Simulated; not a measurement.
# Se2Ge2Zr2, a composed functional: a self-consistent calculation at fixed positions

Program: an electronic-structure code (development build), plane waves with its own PAW datasets. The cell is a known structure type with other elements put in, at an estimated volume. It was generated, and needn't be a real material.

## Input

Lengths are in Å, energies in eV and positions fractional. Keys for the starting density, mixing and convergence are left out.

```yaml
crystal:
  lattice:
    - [3.593306, 0.0, 0.0]
    - [0.0, 3.593306, 0.0]
    - [0.0, 0.0, 7.985125]
  atoms:
    - { symbol: Se, position: [0.0, 0.5, 0.618] }
    - { symbol: Se, position: [0.5, 0.0, 0.382] }
    - { symbol: Ge, position: [0.0, 0.0, 0.0] }
    - { symbol: Ge, position: [0.5, 0.5, 0.0] }
    - { symbol: Zr, position: [0.0, 0.5, 0.267] }
    - { symbol: Zr, position: [0.5, 0.0, 0.733] }
kpoints:
  mp_grid: { grid: [5, 5, 3], shift: [0.0, 0.0, 0.0] }
magnetization:
  spin_polarized: false
scf:
  occupations: { method: fermi_dirac }
  lower_state_search: "off"
hamiltonian:
  pseudopotentials: { kind: paw }
  xc: { exchange: r2scan, correlation: pbesol }
basis:
  ecutwfc: 500
```

## Result

- Free energy: -27995.3628 eV per cell, -4665.8938 eV per atom (its zero depends on the PAW datasets)
- Energy extrapolated to zero smearing: -27995.3336 eV per cell
- Valence electrons: 84
- k-points at the start of the run: 12
- Spin: not polarised

Electrons near each atom are the smooth valence density's integral over a sphere (radii in Å: Se 1.40, Ge 1.40, Zr 1.40). The spheres may overlap, only waves up to 11 Å⁻¹ are summed, and the values aren't ionic charges.

| Atom | Electrons |
|---|---|
| Se 1 | 15.43 |
| Se 2 | 15.43 |
| Ge 3 | 13.43 |
| Ge 4 | 13.43 |
| Zr 5 | 10.13 |
| Zr 6 | 10.13 |

Long-wave Fourier components of the smooth valence density, as its integral over the cell times exp(-iG·r), in electrons:

| h k l | d, Å | Re | Im |
|---|---|---|---|
| 0 0 1 | 7.985 | 1.88 | 0.00 |
| 0 0 2 | 3.993 | 9.31 | 0.00 |
| 0 1 1 | 3.277 | 0.00 | -2.62 |
| 0 1 -1 | 3.277 | 0.00 | 2.62 |
| 1 0 1 | 3.277 | 0.00 | 2.62 |
| 1 0 -1 | 3.277 | 0.00 | -2.62 |
| 0 1 2 | 2.671 | 0.00 | 18.0 |
| 0 1 -2 | 2.671 | 0.00 | -18.0 |
| 1 0 2 | 2.671 | 0.00 | -18.0 |
| 1 0 -2 | 2.671 | 0.00 | 18.0 |
| 0 0 3 | 2.662 | 33.2 | 0.00 |
| 1 1 0 | 2.541 | -11.4 | 0.00 |
| 1 -1 0 | 2.541 | -11.4 | 0.00 |
| 1 1 1 | 2.421 | 31.7 | 0.00 |

This state isn't known to be the ground state.
